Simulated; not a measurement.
# Cm2As2, PBE +U with spin-orbit coupling: a self-consistent calculation at fixed positions

Program: an electronic-structure code (development build), plane waves with its own PAW datasets. The cell is strained, with displaced atoms. It was generated, and needn't be a real material.

## Input

Lengths are in Å, energies in eV and positions fractional. Keys for the starting density, mixing and convergence are left out.

```yaml
crystal:
  lattice:
    - [-3.019903, 5.942521, 2.866326]
    - [3.099754, -0.002626, 2.951428]
    - [3.08119, 2.993935, 0.015938]
  atoms:
    - { symbol: Cm, position: [0.252161, 0.729524, 0.516425], spin: 7, spin_axis: [0.71718, 0.69687, 0.00371] }
    - { symbol: Cm, position: [0.749214, 0.267194, 0.479352], spin: 7, spin_axis: [0.71718, 0.69687, 0.00371] }
    - { symbol: As, position: [0.99887, 0.99879, 0.021657] }
    - { symbol: As, position: [0.50244, 0.500154, 0.022665] }
kpoints:
  mp_grid: { grid: [3, 5, 5], shift: [0.5, 0.0, 0.0] }
magnetization:
  noncollinear: true
  spin_orbit: true
scf:
  occupations: { method: cold, width: 0.0946 }
hamiltonian:
  pseudopotentials: { kind: paw_fr }
  xc: pbe
  hubbard:
    projectors: all-electron-ortho-atomic
    sites: [{ species: Cm, l: f, u_eff: 3.61 }]
basis:
  ecutwfc: 420
```

## Result

- Free energy: -42330.5778 eV per cell, -10582.6444 eV per atom (its zero depends on the PAW datasets)
- Energy extrapolated to zero smearing: -42330.5776 eV per cell
- Valence electrons: 66
- k-points at the start of the run: 75
- Spin: spinor wavefunctions
- Total spin moment of the cell: about (0.0, 9.9, -8.9) μB

Electrons near each atom are the smooth valence density's integral over a sphere (radii in Å: Cm 1.40, As 1.40). The spheres may overlap, only waves up to 11 Å⁻¹ are summed, and the values aren't ionic charges. The spin moments are the program's own, under a smooth weight round each atom that overlaps its neighbours', so an atom can show some of a neighbour's spin and they needn't add up to the total.

| Atom | Electrons | Spin moment (x, y, z), μB |
|---|---|---|
| Cm 1 | 15.26 | -0.01, 4.44, -3.98 |
| Cm 2 | 15.28 | 0.03, 4.41, -3.99 |
| As 3 | 14.23 | 0.00, -0.05, 0.05 |
| As 4 | 14.24 | 0.00, -0.05, 0.05 |

Eigenvalues of the Hubbard occupation matrices (spin and orbital together):

- Cm 1 5f: 0.00 0.01 0.01 0.01 0.02 0.02 0.02 0.99 0.99 1.00 1.00 1.00 1.00 1.00
- Cm 2 5f: 0.00 0.01 0.01 0.01 0.02 0.02 0.02 0.99 0.99 1.00 1.00 1.00 1.00 1.00

Long-wave Fourier components of the smooth valence density, as its integral over the cell times exp(-iG·r), in electrons:

| h k l | d, Å | Re | Im |
|---|---|---|---|
| 1 0 0 | 6.823 | -0.28 | 0.32 |
| 0 1 1 | 3.700 | 0.06 | 0.18 |
| 1 0 1 | 3.610 | 2.87 | 0.35 |
| 0 1 0 | 3.571 | -2.64 | 0.06 |
| 1 -1 0 | 3.478 | 0.56 | 0.15 |
| 1 1 1 | 3.472 | 0.18 | -3.54 |
| 0 0 1 | 3.449 | 0.35 | -3.37 |
| 2 0 0 | 3.412 | 0.47 | 0.00 |
| 1 -1 -1 | 3.070 | 39.9 | 2.18 |
| 2 0 1 | 2.983 | 38.6 | -2.90 |
| 1 1 0 | 2.922 | 38.2 | 0.09 |
| 2 -1 0 | 2.775 | 2.42 | 0.30 |
| 1 0 -1 | 2.728 | -1.88 | 0.17 |
| 2 1 1 | 2.714 | 0.36 | 0.56 |

This state isn't known to be the ground state. An open f shell has many self-consistent states, and a run often ends in a higher one.
